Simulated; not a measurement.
# F6AgSn, a composed functional: a self-consistent calculation at fixed positions

Program: an electronic-structure code (development build), plane waves with its own PAW datasets. The cell matches entry 1509332 of the Crystallography Open Database, at 0.976 times its volume per atom.

## Input

Lengths are in Å, energies in eV and positions fractional. Keys for the starting density, mixing and convergence are left out.

```yaml
crystal:
  lattice:
    - [5.162308, 0.0, 0.0]
    - [-2.508788, 4.567234, 0.0]
    - [0.068259, -2.723752, 4.877468]
  atoms:
    - { symbol: F, position: [0.2508, 0.8537, 0.7367] }
    - { symbol: F, position: [0.7492, 0.1463, 0.2633] }
    - { symbol: F, position: [0.5758, 0.4399, 0.7232] }
    - { symbol: F, position: [0.4242, 0.5601, 0.2768] }
    - { symbol: F, position: [0.8644, 0.1243, 0.7376] }
    - { symbol: F, position: [0.1356, 0.8757, 0.2624] }
    - { symbol: Ag, position: [0.0, 0.0, 0.0] }
    - { symbol: Sn, position: [0.5, 0.0, 0.5] }
kpoints:
  mp_grid: { grid: [3, 3, 2], shift: [0, 0, 0] }
magnetization:
  spin_polarized: false
scf:
  occupations: { method: methfessel_paxton, width: 0.0334 }
hamiltonian:
  pseudopotentials: { kind: paw }
  xc: { preset: r2scan0, exx: 0.09 }
basis:
  ecutwfc: 500
```

## Result

The hybrid ran on the mesh above. Its free energy and density were then corrected to a 4×5×4 mesh, by adding the change that an r2SCAN run showed between the two meshes.

- Free energy: -18499.2200 eV per cell, -2312.4025 eV per atom (its zero depends on the PAW datasets)
- Valence electrons: 75
- k-points at the start of the run: 10
- Spin: not polarised

Electrons near each atom are the smooth valence density's integral over a sphere (radii in Å: F 0.96, Ag 1.40, Sn 1.40). The spheres may overlap, only waves up to 11 Å⁻¹ are summed, and the values aren't ionic charges.

| Atom | Electrons |
|---|---|
| F 1 | 6.77 |
| F 2 | 6.77 |
| F 3 | 6.78 |
| F 4 | 6.78 |
| F 5 | 6.77 |
| F 6 | 6.77 |
| Ag 7 | 17.94 |
| Sn 8 | 13.06 |

Long-wave Fourier components of the smooth valence density, as its integral over the cell times exp(-iG·r), in electrons:

| h k l | d, Å | Re | Im |
|---|---|---|---|
| 0 0 1 | 4.878 | 0.90 | 0.00 |
| 1 0 0 | 4.383 | 2.05 | 0.00 |
| 1 -1 0 | 4.284 | 2.61 | 0.00 |
| 0 1 -1 | 4.272 | 2.25 | 0.00 |
| 0 1 0 | 3.988 | 28.8 | 0.00 |
| 1 -1 1 | 3.789 | 27.4 | 0.00 |
| 1 0 -1 | 3.757 | 27.2 | 0.00 |
| 1 0 1 | 2.919 | 18.9 | 0.00 |
| 1 -1 -1 | 2.847 | 15.5 | 0.00 |
| 0 1 -2 | 2.765 | 16.0 | 0.00 |
| 1 1 -1 | 2.635 | 8.96 | 0.00 |
| 1 -2 1 | 2.602 | 1.57 | 0.00 |
| 2 -1 0 | 2.580 | 1.98 | 0.00 |
| 0 1 1 | 2.539 | 7.25 | 0.00 |

This state isn't known to be the ground state.
